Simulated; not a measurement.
# Ga4O6, a composed functional: a self-consistent calculation at fixed positions

Program: an electronic-structure code (development build), plane waves with its own PAW datasets. The cell is strained, with displaced atoms. It was generated, and needn't be a real material.

## Input

Lengths are in Å, energies in eV and positions fractional. Keys for the starting density, mixing and convergence are left out.

```yaml
crystal:
  lattice:
    - [0.00209, 3.019213, 0.000901]
    - [6.0623, -1.505404, 0.004298]
    - [1.371705, -0.000717, -5.59733]
  atoms:
    - { symbol: Ga, position: [0.08848, 0.184674, 0.197856] }
    - { symbol: Ga, position: [0.895659, 0.811916, 0.798828] }
    - { symbol: Ga, position: [0.673384, 0.315333, 0.690363] }
    - { symbol: Ga, position: [0.319944, 0.683991, 0.326836] }
    - { symbol: O, position: [0.158425, 0.328709, 0.889522] }
    - { symbol: O, position: [0.818565, 0.670867, 0.113513] }
    - { symbol: O, position: [0.15928, 0.345553, 0.428802] }
    - { symbol: O, position: [0.826306, 0.654688, 0.55623] }
    - { symbol: O, position: [0.475103, 0.987326, 0.742678] }
    - { symbol: O, position: [0.503032, 0.007855, 0.258896] }
kpoints:
  mp_grid: { grid: [6, 3, 3], shift: [0.5, 0.0, 0.0] }
magnetization:
  spin_polarized: false
scf:
  occupations: { method: fermi_dirac }
  lower_state_search: "off"
hamiltonian:
  pseudopotentials: { kind: paw }
  xc: { exchange: r2scan, correlation: pbe }
basis:
  ecutwfc: 500
```

## Result

- Free energy: -18576.3161 eV per cell, -1857.6316 eV per atom (its zero depends on the PAW datasets)
- Energy extrapolated to zero smearing: -18576.3161 eV per cell
- Valence electrons: 88
- k-points at the start of the run: 27
- Spin: not polarised

Electrons near each atom are the smooth valence density's integral over a sphere (radii in Å: Ga 1.40, O 0.95). The spheres may overlap, only waves up to 11 Å⁻¹ are summed, and the values aren't ionic charges.

| Atom | Electrons |
|---|---|
| Ga 1 | 13.55 |
| Ga 2 | 13.42 |
| Ga 3 | 12.90 |
| Ga 4 | 13.04 |
| O 5 | 5.88 |
| O 6 | 5.84 |
| O 7 | 5.84 |
| O 8 | 5.86 |
| O 9 | 5.86 |
| O 10 | 5.86 |

Long-wave Fourier components of the smooth valence density, as its integral over the cell times exp(-iG·r), in electrons:

| h k l | d, Å | Re | Im |
|---|---|---|---|
| 0 1 0 | 5.890 | -0.72 | 0.26 |
| 0 0 1 | 5.598 | -4.63 | -0.04 |
| 0 1 1 | 4.645 | 8.40 | -1.31 |
| 0 1 -1 | 3.649 | 5.64 | -1.20 |
| 0 2 0 | 2.945 | -23.6 | -0.05 |
| 1 0 0 | 2.926 | 6.50 | 0.45 |
| 1 -1 0 | 2.924 | 3.24 | 0.41 |
| 0 2 1 | 2.906 | -26.6 | 0.13 |
| 0 0 2 | 2.799 | -26.3 | 1.56 |
| 0 1 2 | 2.799 | -22.1 | 0.32 |
| 1 0 1 | 2.657 | -13.1 | 0.03 |
| 1 -1 -1 | 2.657 | -9.38 | 0.01 |
| 1 0 -1 | 2.533 | 26.6 | 1.58 |
| 1 -1 1 | 2.530 | 27.7 | 0.02 |

This state isn't known to be the ground state.
